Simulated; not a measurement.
# Cs2Pt3S4, r2SCAN: a self-consistent calculation at fixed positions

Program: an electronic-structure code (development build), plane waves with its own PAW datasets. The cell is a known structure type with other elements put in, at an estimated volume. It was generated, and needn't be a real material.

## Input

Lengths are in Å, energies in eV and positions fractional. Keys for the starting density, mixing and convergence are left out.

```yaml
crystal:
  lattice:
    - [-3.271589, 5.549926, 0.0]
    - [3.271589, 0.0, 6.809411]
    - [3.271589, 5.549926, 0.0]
  atoms:
    - { symbol: Cs, position: [0.343, 0.686, 0.657] }
    - { symbol: Cs, position: [0.657, 0.314, 0.343] }
    - { symbol: Pt, position: [0.0, 0.0, 0.0] }
    - { symbol: S, position: [0.29, 0.24, 0.05] }
    - { symbol: S, position: [0.95, 0.24, 0.71] }
    - { symbol: S, position: [0.71, 0.76, 0.95] }
    - { symbol: S, position: [0.05, 0.76, 0.29] }
    - { symbol: Pt, position: [0.0, 0.0, 0.5] }
    - { symbol: Pt, position: [0.5, 0.0, 0.0] }
kpoints:
  mp_grid: { grid: [4, 3, 4], shift: [0.5, 0.5, 0.5] }
magnetization:
  spin_polarized: false
scf:
  occupations: { method: cold, width: 0.0358 }
  lower_state_search: "off"
hamiltonian:
  pseudopotentials: { kind: paw }
  xc: r2scan
basis:
  ecutwfc: 500
```

## Result

- Free energy: -52612.5119 eV per cell, -5845.8347 eV per atom (its zero depends on the PAW datasets)
- Energy extrapolated to zero smearing: -52612.5119 eV per cell
- Valence electrons: 96
- k-points at the start of the run: 16
- Spin: not polarised

Electrons near each atom are the smooth valence density's integral over a sphere (radii in Å: Cs 1.40, Pt 1.40, S 1.32). The spheres may overlap, only waves up to 11 Å⁻¹ are summed, and the values aren't ionic charges.

| Atom | Electrons |
|---|---|
| Cs 1 | 6.68 |
| Cs 2 | 6.68 |
| Pt 3 | 16.90 |
| S 4 | 5.30 |
| S 5 | 5.30 |
| S 6 | 5.30 |
| S 7 | 5.30 |
| Pt 8 | 16.93 |
| Pt 9 | 16.93 |

Long-wave Fourier components of the smooth valence density, as its integral over the cell times exp(-iG·r), in electrons:

| h k l | d, Å | Re | Im |
|---|---|---|---|
| 0 1 0 | 6.809 | 44.5 | 0.00 |
| 1 0 1 | 5.550 | -13.1 | 0.00 |
| 0 0 1 | 5.208 | 14.9 | 0.00 |
| 0 1 1 | 5.208 | 14.9 | 0.00 |
| 1 0 0 | 5.208 | 14.9 | 0.00 |
| 1 -1 0 | 5.208 | 14.9 | 0.00 |
| 1 1 1 | 4.302 | -18.2 | 0.00 |
| 1 -1 1 | 4.302 | -18.2 | 0.00 |
| 0 1 -1 | 3.536 | 16.0 | 0.00 |
| 0 2 1 | 3.536 | 16.0 | 0.00 |
| 1 1 0 | 3.536 | 16.0 | 0.00 |
| 1 -2 0 | 3.536 | 16.0 | 0.00 |
| 0 2 0 | 3.405 | 18.6 | 0.00 |
| 1 -1 -1 | 3.272 | 6.99 | 0.00 |

This state isn't known to be the ground state.
